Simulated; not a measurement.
# K4HgP2, PBE: a self-consistent calculation at fixed positions

Program: an electronic-structure code (development build), plane waves with its own PAW datasets. The cell matches entry 7222949 of the Crystallography Open Database, at 1.014 times its volume per atom.

## Input

Lengths are in Å, energies in eV and positions fractional. Keys for the starting density, mixing and convergence are left out.

```yaml
crystal:
  lattice:
    - [2.848306, 4.933411, 0.0]
    - [-2.848306, 4.933411, 0.0]
    - [0.0, -3.288937, 9.032943]
  atoms:
    - { symbol: K, position: [0.3891, 0.3891, 0.1673] }
    - { symbol: K, position: [0.6109, 0.6109, 0.8327] }
    - { symbol: Hg, position: [0.0, 0.0, 0.0] }
    - { symbol: P, position: [0.0883, 0.0883, 0.2649] }
    - { symbol: P, position: [0.9117, 0.9117, 0.7351] }
    - { symbol: K, position: [0.208, 0.208, 0.624] }
    - { symbol: K, position: [0.792, 0.792, 0.376] }
kpoints:
  mp_grid: { grid: [4, 4, 2], shift: [0.5, 0.5, 0.0] }
magnetization:
  spin_polarized: false
scf:
  occupations: { method: fermi_dirac }
  lower_state_search: "off"
hamiltonian:
  pseudopotentials: { kind: paw }
  xc: pbe
basis:
  ecutwfc: 420
```

## Result

- Free energy: -21478.7041 eV per cell, -3068.3863 eV per atom (its zero depends on the PAW datasets)
- Energy extrapolated to zero smearing: -21478.7036 eV per cell
- Valence electrons: 66
- k-points at the start of the run: 12
- Spin: not polarised

Electrons near each atom are the smooth valence density's integral over a sphere (radii in Å: K 1.40, Hg 1.40, P 1.39). The spheres may overlap, only waves up to 11 Å⁻¹ are summed, and the values aren't ionic charges.

| Atom | Electrons |
|---|---|
| K 1 | 7.84 |
| K 2 | 7.84 |
| Hg 3 | 18.74 |
| P 4 | 4.39 |
| P 5 | 4.39 |
| K 6 | 7.84 |
| K 7 | 7.84 |

Long-wave Fourier components of the smooth valence density, as its integral over the cell times exp(-iG·r), in electrons:

| h k l | d, Å | Re | Im |
|---|---|---|---|
| 0 0 1 | 9.033 | 14.4 | 0.00 |
| 0 1 0 | 4.854 | 15.8 | 0.00 |
| 1 1 -1 | 4.854 | 15.8 | 0.00 |
| 1 0 0 | 4.854 | 15.8 | 0.00 |
| 0 1 -1 | 4.636 | 10.0 | 0.00 |
| 1 1 0 | 4.636 | 10.0 | 0.00 |
| 1 0 -1 | 4.636 | 10.0 | 0.00 |
| 0 0 2 | 4.516 | 2.37 | 0.00 |
| 0 1 1 | 3.988 | 5.91 | 0.00 |
| 1 0 1 | 3.988 | 5.91 | 0.00 |
| 1 1 -2 | 3.988 | 5.91 | 0.00 |
| 0 1 -2 | 3.648 | 31.9 | 0.00 |
| 1 0 -2 | 3.648 | 31.9 | 0.00 |
| 1 1 1 | 3.648 | 31.9 | 0.00 |

This state isn't known to be the ground state.
